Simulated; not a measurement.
# Tl4Ca2O7, r2SCAN: a self-consistent calculation at fixed positions

Program: an electronic-structure code (development build), plane waves with its own PAW datasets. The cell is a crystal's, with a point defect. It was generated, and needn't be a real material.

## Input

Lengths are in Å, energies in eV and positions fractional. Keys for the starting density, mixing and convergence are left out.

```yaml
crystal:
  lattice:
    - [3.259928, 0.043136, -0.007898]
    - [1.55848, -5.699321, -0.198327]
    - [0.024886, -0.369604, -10.558944]
  atoms:
    - { symbol: Tl, position: [0.423061, 0.248468, 0.95108] }
    - { symbol: Tl, position: [0.69795, 0.704585, 0.441266] }
    - { symbol: Tl, position: [0.683212, 0.715088, 0.079014] }
    - { symbol: Tl, position: [0.349801, 0.280021, 0.577159] }
    - { symbol: Ca, position: [0.076144, 0.781525, 0.75195] }
    - { symbol: Ca, position: [0.948637, 0.180546, 0.268031] }
    - { symbol: O, position: [0.317419, 0.436652, 0.365059] }
    - { symbol: O, position: [0.68996, 0.594294, 0.872793] }
    - { symbol: O, position: [0.743986, 0.526199, 0.624101] }
    - { symbol: O, position: [0.251571, 0.44291, 0.139441] }
    - { symbol: O, position: [0.034357, 0.018125, 0.48733] }
    - { symbol: O, position: [0.39263, 0.054951, 0.760488] }
    - { symbol: O, position: [0.552739, 0.90754, 0.254914] }
kpoints:
  mp_grid: { grid: [6, 3, 2], shift: [0.5, 0.5, 0.0] }
magnetization:
  spin_polarized: false
scf:
  occupations: { method: fermi_dirac }
  lower_state_search: "off"
hamiltonian:
  pseudopotentials: { kind: paw }
  xc: r2scan
basis:
  ecutwfc: 500
```

## Result

- Free energy: -53456.7722 eV per cell, -4112.0594 eV per atom (its zero depends on the PAW datasets)
- Energy extrapolated to zero smearing: -53456.7519 eV per cell
- Valence electrons: 114
- k-points at the start of the run: 18
- Spin: not polarised

Electrons near each atom are the smooth valence density's integral over a sphere (radii in Å: Tl 1.40, Ca 1.40, O 0.95). The spheres may overlap, only waves up to 11 Å⁻¹ are summed, and the values aren't ionic charges.

| Atom | Electrons |
|---|---|
| Tl 1 | 11.19 |
| Tl 2 | 11.27 |
| Tl 3 | 11.26 |
| Tl 4 | 11.29 |
| Ca 5 | 8.68 |
| Ca 6 | 8.61 |
| O 7 | 5.57 |
| O 8 | 5.58 |
| O 9 | 5.66 |
| O 10 | 5.60 |
| O 11 | 5.57 |
| O 12 | 5.63 |
| O 13 | 5.65 |

Long-wave Fourier components of the smooth valence density, as its integral over the cell times exp(-iG·r), in electrons:

| h k l | d, Å | Re | Im |
|---|---|---|---|
| 0 0 1 | 10.540 | -6.63 | -1.82 |
| 0 1 0 | 5.709 | -7.05 | 0.51 |
| 0 0 2 | 5.270 | 4.20 | -0.08 |
| 0 1 1 | 5.172 | -2.36 | 2.14 |
| 0 1 -1 | 4.881 | -2.47 | 1.43 |
| 0 1 2 | 4.013 | -11.5 | 1.50 |
| 0 1 -2 | 3.746 | -9.13 | -7.36 |
| 0 0 3 | 3.513 | -2.79 | -0.64 |
| 1 0 0 | 3.156 | -12.6 | 1.09 |
| 1 1 0 | 3.113 | -19.9 | -0.81 |
| 0 1 3 | 3.089 | 24.7 | -7.99 |
| 1 0 -1 | 3.034 | -12.5 | 2.86 |
| 1 0 1 | 3.012 | -2.95 | 0.02 |
| 1 1 1 | 3.005 | -7.58 | 4.11 |

This state isn't known to be the ground state.
